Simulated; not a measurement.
# F6Rb2Th, PBE with spin-orbit coupling: a self-consistent calculation at fixed positions

Program: an electronic-structure code (development build), plane waves with its own PAW datasets. The cell is strained, with displaced atoms. It was generated, and needn't be a real material.

## Input

Lengths are in Å, energies in eV and positions fractional. Keys for the starting density, mixing and convergence are left out.

```yaml
crystal:
  lattice:
    - [3.367064, 5.90874, 0.050025]
    - [-3.490595, 5.980061, -0.0171]
    - [0.037531, 0.010628, 3.865434]
  atoms:
    - { symbol: F, position: [0.223732, 0.771294, 0.532958] }
    - { symbol: F, position: [0.812411, 0.944138, 0.414087] }
    - { symbol: F, position: [0.000742, 0.193378, 0.438479] }
    - { symbol: Rb, position: [0.332215, 0.320052, 0.45842] }
    - { symbol: Rb, position: [0.616529, 0.672249, 0.426242] }
    - { symbol: F, position: [0.623193, 0.36767, 0.914603] }
    - { symbol: F, position: [0.289529, 0.993207, 0.940757] }
    - { symbol: F, position: [0.986651, 0.648706, 0.037151] }
    - { symbol: Th, position: [0.960728, 0.027254, 0.919863] }
kpoints:
  mp_grid: { grid: [3, 3, 5], shift: [0.0, 0.0, 0.0] }
magnetization:
  noncollinear: true
  spin_orbit: true
scf:
  occupations: { method: fermi_dirac }
hamiltonian:
  pseudopotentials: { kind: paw_fr }
  xc: pbe
basis:
  ecutwfc: 420
```

## Result

- Free energy: -24706.8640 eV per cell, -2745.2071 eV per atom (its zero depends on the PAW datasets)
- Energy extrapolated to zero smearing: -24706.8640 eV per cell
- Valence electrons: 72
- k-points at the start of the run: 23
- Spin: spinor wavefunctions, with every site's spin moment under 0.01 μB

Electrons near each atom are the smooth valence density's integral over a sphere (radii in Å: F 0.96, Rb 1.40, Th 1.40). The spheres may overlap, only waves up to 11 Å⁻¹ are summed, and the values aren't ionic charges.

| Atom | Electrons |
|---|---|
| F 1 | 6.74 |
| F 2 | 6.74 |
| F 3 | 6.76 |
| Rb 4 | 7.47 |
| Rb 5 | 7.51 |
| F 6 | 6.71 |
| F 7 | 6.76 |
| F 8 | 6.67 |
| Th 9 | 8.60 |

Long-wave Fourier components of the smooth valence density, as its integral over the cell times exp(-iG·r), in electrons:

| h k l | d, Å | Re | Im |
|---|---|---|---|
| 0 1 0 | 5.993 | 9.59 | 1.97 |
| 1 1 0 | 5.943 | 12.8 | -0.92 |
| 1 0 0 | 5.886 | 10.1 | -1.11 |
| 0 0 1 | 3.865 | -5.14 | -1.34 |
| 1 2 0 | 3.462 | 3.02 | -7.09 |
| 1 -1 0 | 3.428 | 9.30 | -5.28 |
| 2 1 0 | 3.400 | -2.76 | 6.50 |
| 0 1 -1 | 3.269 | -2.93 | -2.66 |
| 1 0 1 | 3.260 | 5.60 | -0.95 |
| 1 1 1 | 3.249 | 2.50 | 6.93 |
| 1 1 -1 | 3.231 | -2.66 | -7.23 |
| 0 1 1 | 3.227 | 1.11 | -0.39 |
| 1 0 -1 | 3.202 | -2.19 | 4.65 |
| 0 2 0 | 2.997 | -3.27 | 0.41 |

This state isn't known to be the ground state.
